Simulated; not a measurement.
# C4Zn2N4, PBE: a self-consistent calculation at fixed positions

Program: an electronic-structure code (development build), plane waves with its own PAW datasets. The cell is strained, with displaced atoms. It was generated, and needn't be a real material.

## Input

Lengths are in Å, energies in eV and positions fractional. Keys for the starting density, mixing and convergence are left out.

```yaml
crystal:
  lattice:
    - [5.831634, 0.012723, 0.069938]
    - [0.012723, 6.208738, -0.089182]
    - [0.069938, -0.089182, 5.992582]
  atoms:
    - { symbol: C, position: [0.184665, 0.197531, 0.191133] }
    - { symbol: C, position: [0.191717, 0.810151, 0.810065] }
    - { symbol: C, position: [0.813287, 0.813721, 0.185595] }
    - { symbol: C, position: [0.813651, 0.188223, 0.81544] }
    - { symbol: Zn, position: [0.000791, 0.00153, 0.000176] }
    - { symbol: Zn, position: [0.499452, 0.5045, 0.495996] }
    - { symbol: "N", position: [0.296034, 0.300377, 0.298307] }
    - { symbol: "N", position: [0.303976, 0.69848, 0.698655] }
    - { symbol: "N", position: [0.698891, 0.697667, 0.298965] }
    - { symbol: "N", position: [0.697573, 0.297702, 0.70103] }
kpoints:
  mp_grid: { grid: [3, 3, 3], shift: [0.0, 0.5, 0.0] }
magnetization:
  spin_polarized: false
scf:
  occupations: { method: fermi_dirac }
  lower_state_search: "off"
hamiltonian:
  pseudopotentials: { kind: paw }
  xc: pbe
basis:
  ecutwfc: 420
```

## Result

- Free energy: -9175.1816 eV per cell, -917.5182 eV per atom (its zero depends on the PAW datasets)
- Energy extrapolated to zero smearing: -9175.1816 eV per cell
- Valence electrons: 60
- k-points at the start of the run: 14
- Spin: not polarised

Electrons near each atom are the smooth valence density's integral over a sphere (radii in Å: C 1.06, Zn 1.40, N 1.02). The spheres may overlap, only waves up to 11 Å⁻¹ are summed, and the values aren't ionic charges.

| Atom | Electrons |
|---|---|
| C 1 | 4.79 |
| C 2 | 4.68 |
| C 3 | 4.45 |
| C 4 | 4.44 |
| Zn 5 | 12.08 |
| Zn 6 | 11.30 |
| N 7 | 5.44 |
| N 8 | 5.38 |
| N 9 | 5.23 |
| N 10 | 5.21 |

Long-wave Fourier components of the smooth valence density, as the integral over the cell of the density times exp(-iG·r), in electrons:

| h k l | d, Å | Re | Im |
|---|---|---|---|
| 0 1 0 | 6.207 | -0.49 | 0.04 |
| 0 0 1 | 5.989 | -0.17 | -0.32 |
| 1 0 0 | 5.830 | -0.32 | -0.15 |
| 0 1 -1 | 4.375 | 23.0 | -0.87 |
| 1 1 0 | 4.260 | 22.7 | -0.43 |
| 0 1 1 | 4.248 | 22.5 | -0.04 |
| 1 -1 0 | 4.239 | 22.8 | 0.89 |
| 1 0 1 | 4.228 | 22.7 | 0.09 |
| 1 0 -1 | 4.129 | 22.6 | 0.28 |
| 1 -1 1 | 3.523 | 0.45 | -21.6 |
| 1 1 -1 | 3.476 | 0.32 | -20.7 |
| 1 1 1 | 3.467 | 0.19 | 21.0 |
| 1 -1 -1 | 3.401 | 0.14 | 20.8 |
| 0 2 0 | 3.103 | -0.75 | -0.65 |

This state isn't known to be the ground state.
